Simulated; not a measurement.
# Ag2Te4Ga2, r2SCAN with spin-orbit coupling: a self-consistent calculation at fixed positions

Program: an electronic-structure code (development build), plane waves with its own PAW datasets. The cell matches entry 1509354 of the Crystallography Open Database, at 1.025 times its volume per atom.

## Input

Lengths are in Å, energies in eV and positions fractional. Keys for the starting density, mixing and convergence are left out.

```yaml
crystal:
  lattice:
    - [0.0, 6.340852, 0.0]
    - [6.340852, 0.0, 0.0]
    - [3.170426, 3.170426, -6.020179]
  atoms:
    - { symbol: Ag, position: [0.0, 0.0, 0.0] }
    - { symbol: Ag, position: [0.75, 0.25, 0.5] }
    - { symbol: Te, position: [0.375, 0.385, 0.75] }
    - { symbol: Te, position: [0.615, 0.125, 0.25] }
    - { symbol: Te, position: [0.875, 0.865, 0.75] }
    - { symbol: Te, position: [0.135, 0.625, 0.25] }
    - { symbol: Ga, position: [0.5, 0.5, 0.0] }
    - { symbol: Ga, position: [0.25, 0.75, 0.5] }
kpoints:
  mp_grid: { grid: [3, 3, 3], shift: [0.0, 0.0, 0.0] }
magnetization:
  noncollinear: true
  spin_orbit: true
scf:
  occupations: { method: fermi_dirac, width: 0.0493 }
hamiltonian:
  pseudopotentials: { kind: paw_fr }
  xc: r2scan
basis:
  ecutwfc: 500
```

## Result

- Free energy: -50704.4301 eV per cell, -6338.0538 eV per atom (its zero depends on the PAW datasets)
- Energy extrapolated to zero smearing: -50704.4299 eV per cell
- Valence electrons: 128
- k-points at the start of the run: 6
- Spin: spinor wavefunctions, with every site's spin moment under 0.01 μB

Electrons near each atom are the smooth valence density's integral over a sphere (radii in Å: Ag 1.40, Te 1.40, Ga 1.40). The spheres may overlap, only waves up to 11 Å⁻¹ are summed, and the values aren't ionic charges.

| Atom | Electrons |
|---|---|
| Ag 1 | 18.14 |
| Ag 2 | 18.14 |
| Te 3 | 14.19 |
| Te 4 | 14.19 |
| Te 5 | 14.19 |
| Te 6 | 14.19 |
| Ga 7 | 11.96 |
| Ga 8 | 11.96 |

Long-wave Fourier components of the smooth valence density, as its integral over the cell times exp(-iG·r), in electrons:

| h k l | d, Å | Re | Im |
|---|---|---|---|
| 0 1 0 | 5.610 | 4.14 | -4.14 |
| 0 1 1 | 5.610 | 4.14 | 4.14 |
| 1 0 0 | 5.610 | 4.14 | 4.14 |
| 1 0 1 | 5.610 | 4.14 | -4.14 |
| 1 1 0 | 3.596 | 48.0 | 43.2 |
| 1 1 2 | 3.596 | 48.0 | -43.2 |
| 1 -1 1 | 3.596 | 48.0 | 43.2 |
| 1 -1 -1 | 3.596 | 48.0 | -43.2 |
| 0 1 2 | 3.391 | 5.09 | -5.09 |
| 0 1 -1 | 3.391 | 5.09 | 5.09 |
| 1 0 2 | 3.391 | 5.09 | 5.09 |
| 1 0 -1 | 3.391 | 5.09 | -5.09 |
| 0 2 1 | 3.170 | 5.67 | 0.00 |
| 2 0 1 | 3.170 | 5.67 | 0.00 |

This state isn't known to be the ground state.
